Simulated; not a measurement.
# TeCa, PBE: a self-consistent calculation at fixed positions

Program: an electronic-structure code (development build), plane waves with its own PAW datasets. The system is an isolated atom, molecule or cluster in a periodic box.

## Input

Lengths are in Å, energies in eV and positions fractional. Keys for the starting density, mixing and convergence are left out.

```yaml
crystal:
  lattice:
    - [13.523723, 0.0, 0.0]
    - [0.0, 13.523723, 0.0]
    - [0.0, 0.0, 13.523723]
  atoms:
    - { symbol: Te, position: [0.5, 0.5, 0.406307632], spin: 1.0 }
    - { symbol: Ca, position: [0.5, 0.5, 0.593692368], spin: 1.0 }
kpoints:
  mp_grid: { grid: [1, 1, 1], shift: [0.0, 0.0, 0.0] }
magnetization:
  spin_polarized: true
scf:
  occupations: { method: fermi_dirac }
hamiltonian:
  pseudopotentials: { kind: paw }
  xc: pbe
basis:
  ecutwfc: 420
```

## Result

- Free energy: -8795.5748 eV per cell, -4397.7874 eV per atom (its zero depends on the PAW datasets)
- Energy extrapolated to zero smearing: -8795.5717 eV per cell
- Valence electrons: 26
- k-points at the start of the run: 1
- Spin: collinear, with every site's spin moment under 0.01 μB

Electrons near each atom are the smooth valence density's integral over a sphere (radii in Å: Te 1.40, Ca 1.40). The spheres may overlap, only waves up to 11 Å⁻¹ are summed, and the values aren't ionic charges.

| Atom | Electrons |
|---|---|
| Te 1 | 14.15 |
| Ca 2 | 8.57 |

Long-wave Fourier components of the smooth valence density, as its integral over the cell times exp(-iG·r), in electrons:

| h k l | d, Å | Re | Im |
|---|---|---|---|
| 0 0 1 | 13.524 | -21.0 | -4.03 |
| 0 1 0 | 13.524 | -25.1 | 0.00 |
| 1 0 0 | 13.524 | -25.1 | 0.00 |
| 0 1 1 | 9.563 | 20.3 | 3.83 |
| 0 1 -1 | 9.563 | 20.3 | -3.83 |
| 1 0 1 | 9.563 | 20.3 | 3.83 |
| 1 0 -1 | 9.563 | 20.3 | -3.83 |
| 1 1 0 | 9.563 | 24.3 | 0.00 |
| 1 -1 0 | 9.563 | 24.3 | 0.00 |
| 1 1 1 | 7.808 | -19.6 | -3.65 |
| 1 1 -1 | 7.808 | -19.6 | 3.65 |
| 1 -1 1 | 7.808 | -19.6 | -3.65 |
| 1 -1 -1 | 7.808 | -19.6 | 3.65 |
| 0 0 2 | 6.762 | 9.11 | 5.98 |

This state isn't known to be the ground state.
